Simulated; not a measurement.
# Hg2Cl8Mn3, r2SCAN: a self-consistent calculation at fixed positions

Program: an electronic-structure code (development build), plane waves with its own PAW datasets. The cell is a slab in vacuum. It was generated, and needn't be a real material.

## Input

Lengths are in Å, energies in eV and positions fractional. Keys for the starting density, mixing and convergence are left out.

```yaml
crystal:
  lattice:
    - [11.014557, 0.0, 0.0]
    - [0.316278, -7.664177, 0.0]
    - [0.0, 0.0, 12.269888]
  atoms:
    - { symbol: Hg, position: [0.116022, 0.872246, 0.314714] }
    - { symbol: Hg, position: [0.25705, 0.357401, 0.185496] }
    - { symbol: Cl, position: [0.04706, 0.178832, 0.115478] }
    - { symbol: Cl, position: [0.046559, 0.610245, 0.119854] }
    - { symbol: Cl, position: [0.850516, 0.903333, 0.279402] }
    - { symbol: Cl, position: [0.727689, 0.627257, 0.052002] }
    - { symbol: Cl, position: [0.488249, 0.384864, 0.18346] }
    - { symbol: Cl, position: [0.716508, 0.136257, 0.051846] }
    - { symbol: Mn, position: [0.678779, 0.627504, 0.244707] }
    - { symbol: Mn, position: [0.898441, 0.359967, 0.071778] }
    - { symbol: Mn, position: [0.69597, 0.072456, 0.251906] }
    - { symbol: Cl, position: [0.808581, 0.386243, 0.294261] }
    - { symbol: Cl, position: [0.515965, 0.846644, 0.194045] }
kpoints:
  mp_grid: { grid: [2, 3, 1], shift: [0.5, 0.5, 0.0] }
magnetization:
  spin_polarized: false
scf:
  occupations: { method: cold, width: 0.2622 }
  lower_state_search: "off"
hamiltonian:
  pseudopotentials: { kind: paw }
  xc: r2scan
basis:
  ecutwfc: 500
```

## Result

- Free energy: -48034.1644 eV per cell, -3694.9357 eV per atom (its zero depends on the PAW datasets)
- Energy extrapolated to zero smearing: -48034.1812 eV per cell
- Valence electrons: 141
- k-points at the start of the run: 3
- Spin: not polarised

Electrons near each atom are the smooth valence density's integral over a sphere (radii in Å: Hg 1.40, Cl 1.28, Mn 1.40). The spheres may overlap, only waves up to 11 Å⁻¹ are summed, and the values aren't ionic charges.

| Atom | Electrons |
|---|---|
| Hg 1 | 18.48 |
| Hg 2 | 18.35 |
| Cl 3 | 6.20 |
| Cl 4 | 6.10 |
| Cl 5 | 6.24 |
| Cl 6 | 6.14 |
| Cl 7 | 6.11 |
| Cl 8 | 6.12 |
| Mn 9 | 13.89 |
| Mn 10 | 13.92 |
| Mn 11 | 14.02 |
| Cl 12 | 6.17 |
| Cl 13 | 6.12 |

Long-wave Fourier components of the smooth valence density, as its integral over the cell times exp(-iG·r), in electrons:

| h k l | d, Å | Re | Im |
|---|---|---|---|
| 0 0 1 | 12.270 | 38.3 | -110 |
| 1 0 0 | 11.005 | 17.5 | 24.2 |
| 1 0 1 | 8.193 | 18.3 | 4.27 |
| 1 0 -1 | 8.193 | -8.70 | 20.1 |
| 0 1 0 | 7.664 | -7.74 | -9.07 |
| 0 1 1 | 6.500 | -21.6 | -18.5 |
| 0 1 -1 | 6.500 | -17.3 | -22.1 |
| 1 1 0 | 6.415 | 0.73 | -0.40 |
| 1 -1 0 | 6.171 | 5.36 | 3.08 |
| 0 0 2 | 6.135 | -51.1 | -33.3 |
| 1 1 1 | 5.685 | -8.57 | -9.50 |
| 1 1 -1 | 5.685 | -20.9 | -7.10 |
| 1 -1 1 | 5.513 | -3.94 | 3.44 |
| 1 -1 -1 | 5.513 | -7.37 | 26.5 |

This state isn't known to be the ground state.
